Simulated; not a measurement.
# RbHgN3O6, a composed functional: a self-consistent calculation at fixed positions

Program: an electronic-structure code (development build), plane waves with its own PAW datasets. The cell is disordered. It was generated, and needn't be a real material.

## Input

Lengths are in Å, energies in eV and positions fractional. Keys for the starting density, mixing and convergence are left out.

```yaml
crystal:
  lattice:
    - [5.19326, 0.562139, 0.026758]
    - [-1.206961, 6.120451, 0.465346]
    - [-0.38373, -0.714215, 5.172757]
  atoms:
    - { symbol: Rb, position: [0.924523, 0.005672, 0.741282] }
    - { symbol: Hg, position: [0.703977, 0.335825, 0.238983] }
    - { symbol: "N", position: [0.416317, 0.703822, 0.587427] }
    - { symbol: "N", position: [0.614511, 0.441068, 0.691208] }
    - { symbol: "N", position: [0.773655, 0.741441, 0.213375] }
    - { symbol: O, position: [0.402924, 0.612301, 0.169192] }
    - { symbol: O, position: [0.163933, 0.473672, 0.880416] }
    - { symbol: O, position: [0.219092, 0.15775, 0.269811] }
    - { symbol: O, position: [0.514354, 0.962189, 0.264052] }
    - { symbol: O, position: [0.158261, 0.819474, 0.264615] }
    - { symbol: O, position: [0.143074, 0.489218, 0.397439] }
kpoints:
  mp_grid: { grid: [4, 3, 4], shift: [0.0, 0.0, 0.5] }
magnetization:
  spin_polarized: false
scf:
  occupations: { method: fermi_dirac, width: 0.0201 }
  lower_state_search: "off"
hamiltonian:
  pseudopotentials: { kind: paw }
  xc:
    exchange: { pbe: { weight: 1.0, kappa: 0.929, mu: 0.2401 } }
    correlation: lda
total_charge: 1
basis:
  ecutwfc: 420
```

## Result

- Free energy: -21877.1299 eV per cell, -1988.8300 eV per atom (its zero depends on the PAW datasets)
- Energy extrapolated to zero smearing: -21877.1209 eV per cell
- Valence electrons: 79
- k-points at the start of the run: 24
- Spin: not polarised

Electrons near each atom are the smooth valence density's integral over a sphere (radii in Å: Rb 1.40, Hg 1.40, N 1.02, O 0.95). The spheres may overlap, only waves up to 11 Å⁻¹ are summed, and the values aren't ionic charges.

| Atom | Electrons |
|---|---|
| Rb 1 | 7.43 |
| Hg 2 | 18.23 |
| N 3 | 4.02 |
| N 4 | 4.10 |
| N 5 | 4.14 |
| O 6 | 5.18 |
| O 7 | 5.12 |
| O 8 | 5.18 |
| O 9 | 5.22 |
| O 10 | 5.16 |
| O 11 | 5.17 |

Long-wave Fourier components of the smooth valence density, as its integral over the cell times exp(-iG·r), in electrons:

| h k l | d, Å | Re | Im |
|---|---|---|---|
| 0 1 0 | 6.223 | -11.9 | -4.31 |
| 0 0 1 | 5.211 | -2.75 | -28.0 |
| 1 0 0 | 5.185 | -4.69 | 2.73 |
| 1 -1 0 | 4.173 | -6.62 | 0.07 |
| 0 1 -1 | 4.104 | 3.91 | -4.21 |
| 0 1 1 | 3.894 | -5.99 | 1.42 |
| 1 0 -1 | 3.846 | -2.76 | -6.87 |
| 1 1 0 | 3.817 | 16.2 | -1.41 |
| 1 0 1 | 3.525 | 4.34 | 10.0 |
| 1 -1 -1 | 3.313 | 14.1 | -12.7 |
| 1 1 -1 | 3.232 | 6.01 | 4.02 |
| 1 -1 1 | 3.204 | -10.8 | 12.5 |
| 0 2 0 | 3.112 | 3.29 | 10.1 |
| 1 1 1 | 2.947 | -6.44 | -0.12 |

This state isn't known to be the ground state.
